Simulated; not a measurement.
# BaDy2CoO5, PBE: a self-consistent calculation at fixed positions

Program: an electronic-structure code (development build), plane waves with its own PAW datasets. The cell is strained, with displaced atoms. It was generated, and needn't be a real material.

## Input

Lengths are in Å, energies in eV and positions fractional. Keys for the starting density, mixing and convergence are left out.

```yaml
crystal:
  lattice:
    - [-0.014117, 5.676608, -0.041973]
    - [3.676445, -0.009143, -0.035911]
    - [1.886221, 2.875409, -5.923737]
  atoms:
    - { symbol: Ba, position: [0.000988, 0.98844, 0.001808] }
    - { symbol: Dy, position: [0.705539, 0.194879, 0.589946] }
    - { symbol: Dy, position: [0.297881, 0.795945, 0.404454] }
    - { symbol: Co, position: [0.499074, 0.498417, 0.99778] }
    - { symbol: O, position: [0.500765, 0.999085, 0.002295] }
    - { symbol: O, position: [0.111859, 0.347003, 0.299352] }
    - { symbol: O, position: [0.588488, 0.355189, 0.294006] }
    - { symbol: O, position: [0.890944, 0.648128, 0.699627] }
    - { symbol: O, position: [0.405661, 0.648978, 0.701076] }
kpoints:
  mp_grid: { grid: [4, 5, 3], shift: [0.5, 0.5, 0.5] }
magnetization:
  spin_polarized: false
scf:
  occupations: { method: fermi_dirac }
  lower_state_search: "off"
hamiltonian:
  pseudopotentials: { kind: paw }
  xc: pbe
basis:
  ecutwfc: 420
```

## Result

- Free energy: -35126.1568 eV per cell, -3902.9063 eV per atom (its zero depends on the PAW datasets)
- Energy extrapolated to zero smearing: -35125.3769 eV per cell
- Valence electrons: 97
- k-points at the start of the run: 30
- Spin: not polarised

Electrons near each atom are the smooth valence density's integral over a sphere (radii in Å: Ba 1.40, Dy 1.40, Co 1.39, O 0.95). The spheres may overlap, only waves up to 11 Å⁻¹ are summed, and the values aren't ionic charges.

| Atom | Electrons |
|---|---|
| Ba 1 | 7.38 |
| Dy 2 | 18.04 |
| Dy 3 | 18.07 |
| Co 4 | 17.19 |
| O 5 | 5.77 |
| O 6 | 5.65 |
| O 7 | 5.64 |
| O 8 | 5.64 |
| O 9 | 5.64 |

Long-wave Fourier components of the smooth valence density, as the integral over the cell of the density times exp(-iG·r), in electrons:

| h k l | d, Å | Re | Im |
|---|---|---|---|
| 0 0 1 | 5.883 | -7.22 | -0.51 |
| 1 0 1 | 5.142 | -24.4 | -0.03 |
| 1 0 0 | 5.083 | -24.2 | -0.25 |
| 0 1 1 | 3.528 | -8.44 | 0.13 |
| 0 1 0 | 3.490 | -7.13 | 0.46 |
| 1 0 2 | 3.249 | 8.27 | 0.30 |
| 1 0 -1 | 3.205 | 7.48 | -0.55 |
| 1 -1 0 | 3.093 | -12.9 | 0.74 |
| 1 1 1 | 3.078 | -13.1 | -0.27 |
| 0 0 2 | 2.942 | 15.3 | 0.21 |
| 2 0 1 | 2.838 | 26.5 | -0.29 |
| 1 1 2 | 2.755 | 30.4 | 1.65 |
| 1 -1 -1 | 2.747 | 30.4 | -1.22 |
| 1 -1 1 | 2.728 | 29.5 | -1.00 |

This state isn't known to be the ground state. Spin polarisation was switched off, and a magnetic state may lie much lower.
